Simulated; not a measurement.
# K2Cu4Se8Ta2, PBE: a self-consistent calculation at fixed positions

Program: an electronic-structure code (development build), plane waves with its own PAW datasets. The cell is strained, with displaced atoms. It was generated, and needn't be a real material.

## Input

Lengths are in Å, energies in eV and positions fractional. Keys for the starting density, mixing and convergence are left out.

```yaml
crystal:
  lattice:
    - [-7.260164, 0.057006, -0.137848]
    - [0.10183, -0.029576, 5.636668]
    - [-0.01913, 9.482318, 2.76914]
  atoms:
    - { symbol: K, position: [0.745764, 0.447299, 0.623103] }
    - { symbol: K, position: [0.242823, 0.064526, 0.373702] }
    - { symbol: Cu, position: [0.993783, 0.517767, 0.002388] }
    - { symbol: Cu, position: [0.504468, 0.535259, 0.005561] }
    - { symbol: Se, position: [0.757314, 0.024205, 0.419891] }
    - { symbol: Se, position: [0.251077, 0.461867, 0.578006] }
    - { symbol: Ta, position: [0.754957, 0.370953, 0.210643] }
    - { symbol: Ta, position: [0.23938, 0.604469, 0.792832] }
    - { symbol: Se, position: [0.003115, 0.852229, 0.774228] }
    - { symbol: Se, position: [0.002029, 0.611962, 0.217775] }
    - { symbol: Se, position: [0.513095, 0.839484, 0.776512] }
    - { symbol: Se, position: [0.490822, 0.660385, 0.22108] }
    - { symbol: Cu, position: [0.750439, 0.896399, 0.214901] }
    - { symbol: Cu, position: [0.25786, 0.125917, 0.786397] }
    - { symbol: Se, position: [0.754362, 0.24755, 0.018316] }
    - { symbol: Se, position: [0.256242, 0.264776, 0.974983] }
kpoints:
  mp_grid: { grid: [3, 4, 2], shift: [0.5, 0.5, 0.0] }
magnetization:
  spin_polarized: false
scf:
  occupations: { method: fermi_dirac }
  lower_state_search: "off"
hamiltonian:
  pseudopotentials: { kind: paw }
  xc: pbe
basis:
  ecutwfc: 420
```

## Result

- Free energy: -93201.9159 eV per cell, -5825.1197 eV per atom (its zero depends on the PAW datasets)
- Energy extrapolated to zero smearing: -93201.9158 eV per cell
- Valence electrons: 248
- k-points at the start of the run: 12
- Spin: not polarised

Electrons near each atom are the smooth valence density's integral over a sphere (radii in Å: K 1.40, Cu 1.40, Se 1.40, Ta 1.40). The spheres may overlap, only waves up to 11 Å⁻¹ are summed, and the values aren't ionic charges.

| Atom | Electrons |
|---|---|
| K 1 | 7.82 |
| K 2 | 7.83 |
| Cu 3 | 19.00 |
| Cu 4 | 18.78 |
| Se 5 | 15.19 |
| Se 6 | 15.14 |
| Ta 7 | 11.86 |
| Ta 8 | 11.86 |
| Se 9 | 15.38 |
| Se 10 | 15.43 |
| Se 11 | 15.26 |
| Se 12 | 15.18 |
| Cu 13 | 18.98 |
| Cu 14 | 18.93 |
| Se 15 | 15.57 |
| Se 16 | 15.52 |

Long-wave Fourier components of the smooth valence density, as its integral over the cell times exp(-iG·r), in electrons:

| h k l | d, Å | Re | Im |
|---|---|---|---|
| 0 0 1 | 9.496 | 53.4 | -0.50 |
| 1 0 0 | 7.256 | 0.84 | 1.10 |
| 1 0 1 | 5.808 | 59.2 | -0.05 |
| 1 0 -1 | 5.724 | -60.2 | 1.81 |
| 0 1 0 | 5.416 | -26.7 | 8.27 |
| 0 1 1 | 5.386 | -26.5 | 2.57 |
| 0 0 2 | 4.748 | -23.2 | -1.46 |
| 1 -1 0 | 4.425 | 8.77 | 21.8 |
| 1 -1 -1 | 4.391 | -16.6 | -20.3 |
| 1 1 1 | 4.262 | 5.13 | -19.4 |
| 1 1 0 | 4.260 | -13.7 | 13.2 |
| 0 1 -1 | 4.229 | -40.2 | -14.7 |
| 0 1 2 | 4.188 | -37.6 | -13.7 |
| 1 0 2 | 4.000 | 20.0 | 1.49 |

This state isn't known to be the ground state.
